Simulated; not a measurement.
# F8Pb, r2SCAN: a self-consistent calculation at fixed positions

Program: an electronic-structure code (development build), plane waves with its own PAW datasets. The system is an isolated atom, molecule or cluster in a periodic box.

## Input

Lengths are in Å, energies in eV and positions fractional. Keys for the starting density, mixing and convergence are left out.

```yaml
crystal:
  lattice:
    - [13.631652, 0.0, 0.0]
    - [0.0, 13.631652, 0.0]
    - [0.0, 0.0, 13.631652]
  atoms:
    - { symbol: F, position: [0.397765099, 0.397765099, 0.397765099] }
    - { symbol: F, position: [0.602234901, 0.602234901, 0.397765099] }
    - { symbol: F, position: [0.602234901, 0.397765099, 0.602234901] }
    - { symbol: F, position: [0.602234901, 0.397765099, 0.397765099] }
    - { symbol: F, position: [0.397765099, 0.602234901, 0.602234901] }
    - { symbol: F, position: [0.397765099, 0.602234901, 0.397765099] }
    - { symbol: F, position: [0.397765099, 0.397765099, 0.602234901] }
    - { symbol: Pb, position: [0.5, 0.5, 0.5] }
    - { symbol: F, position: [0.602234901, 0.602234901, 0.602234901] }
kpoints:
  mp_grid: { grid: [1, 1, 1], shift: [0.0, 0.0, 0.0] }
magnetization:
  spin_polarized: false
scf:
  occupations: { method: fermi_dirac, width: 0.0304 }
  lower_state_search: "off"
hamiltonian:
  pseudopotentials: { kind: paw }
  xc: r2scan
basis:
  ecutwfc: 500
```

## Result

- Free energy: -18377.1285 eV per cell, -2041.9032 eV per atom (its zero depends on the PAW datasets)
- Energy extrapolated to zero smearing: -18377.0620 eV per cell
- Valence electrons: 70
- k-points at the start of the run: 1
- Spin: not polarised

Electrons near each atom are the smooth valence density's integral over a sphere (radii in Å: F 0.96, Pb 1.40). The spheres may overlap, only waves up to 11 Å⁻¹ are summed, and the values aren't ionic charges.

| Atom | Electrons |
|---|---|
| F 1 | 6.41 |
| F 2 | 6.41 |
| F 3 | 6.41 |
| F 4 | 6.41 |
| F 5 | 6.41 |
| F 6 | 6.41 |
| F 7 | 6.41 |
| Pb 8 | 11.45 |
| F 9 | 6.41 |

Long-wave Fourier components of the smooth valence density, as its integral over the cell times exp(-iG·r), in electrons:

| h k l | d, Å | Re | Im |
|---|---|---|---|
| 0 0 1 | 13.632 | -57.5 | 0.00 |
| 0 1 0 | 13.632 | -57.5 | 0.00 |
| 1 0 0 | 13.632 | -57.5 | 0.00 |
| 0 1 1 | 9.639 | 47.6 | 0.00 |
| 0 1 -1 | 9.639 | 47.6 | 0.00 |
| 1 0 1 | 9.639 | 47.6 | 0.00 |
| 1 0 -1 | 9.639 | 47.6 | 0.00 |
| 1 1 0 | 9.639 | 47.6 | 0.00 |
| 1 -1 0 | 9.639 | 47.6 | 0.00 |
| 1 1 1 | 7.870 | -39.8 | 0.00 |
| 1 1 -1 | 7.870 | -39.8 | 0.00 |
| 1 -1 1 | 7.870 | -39.8 | 0.00 |
| 1 -1 -1 | 7.870 | -39.8 | 0.00 |
| 0 0 2 | 6.816 | 26.6 | 0.00 |

This state isn't known to be the ground state.
